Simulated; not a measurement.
# Rb2O2Pd, PBE: a self-consistent calculation at fixed positions

Program: an electronic-structure code (development build), plane waves with its own PAW datasets. The cell is a known structure type with other elements put in, at an estimated volume. It was generated, and needn't be a real material.

## Input

Lengths are in Å, energies in eV and positions fractional. Keys for the starting density, mixing and convergence are left out.

```yaml
crystal:
  lattice:
    - [0.0, 4.18308, 0.0]
    - [4.18308, 0.0, 0.0]
    - [2.09154, 2.09154, -6.599948]
  atoms:
    - { symbol: Rb, position: [0.3451, 0.3451, 0.3098] }
    - { symbol: Rb, position: [0.6549, 0.6549, 0.6902] }
    - { symbol: O, position: [0.1273, 0.1273, 0.7454] }
    - { symbol: O, position: [0.8727, 0.8727, 0.2546] }
    - { symbol: Pd, position: [0.0, 0.0, 0.0] }
kpoints:
  mp_grid: { grid: [5, 5, 3], shift: [0.5, 0.5, 0.5] }
magnetization:
  spin_polarized: false
scf:
  occupations: { method: fermi_dirac, width: 0.0134 }
  lower_state_search: "off"
hamiltonian:
  pseudopotentials: { kind: paw }
  xc: pbe
basis:
  ecutwfc: 420
```

## Result

- Free energy: -14640.2714 eV per cell, -2928.0543 eV per atom (its zero depends on the PAW datasets)
- Energy extrapolated to zero smearing: -14640.2673 eV per cell
- Valence electrons: 48
- k-points at the start of the run: 24
- Spin: not polarised

Electrons near each atom are the smooth valence density's integral over a sphere (radii in Å: Rb 1.40, O 0.95, Pd 1.40). The spheres may overlap, only waves up to 11 Å⁻¹ are summed, and the values aren't ionic charges.

| Atom | Electrons |
|---|---|
| Rb 1 | 7.48 |
| Rb 2 | 7.48 |
| O 3 | 5.75 |
| O 4 | 5.75 |
| Pd 5 | 18.69 |

Long-wave Fourier components of the smooth valence density, as its integral over the cell times exp(-iG·r), in electrons:

| h k l | d, Å | Re | Im |
|---|---|---|---|
| 0 0 1 | 6.600 | 10.6 | 0.00 |
| 0 1 0 | 3.988 | 14.7 | 0.00 |
| 0 1 1 | 3.988 | 14.7 | 0.00 |
| 1 0 0 | 3.988 | 14.7 | 0.00 |
| 1 0 1 | 3.988 | 14.7 | 0.00 |
| 0 0 2 | 3.300 | -3.86 | 0.00 |
| 0 1 2 | 3.032 | 13.2 | 0.00 |
| 0 1 -1 | 3.032 | 13.2 | 0.00 |
| 1 0 2 | 3.032 | 13.2 | 0.00 |
| 1 0 -1 | 3.032 | 13.2 | 0.00 |
| 1 1 1 | 2.958 | 28.4 | 0.00 |
| 1 -1 0 | 2.958 | 28.4 | 0.00 |
| 1 1 0 | 2.699 | 7.43 | 0.00 |
| 1 1 2 | 2.699 | 7.43 | 0.00 |

This state isn't known to be the ground state.
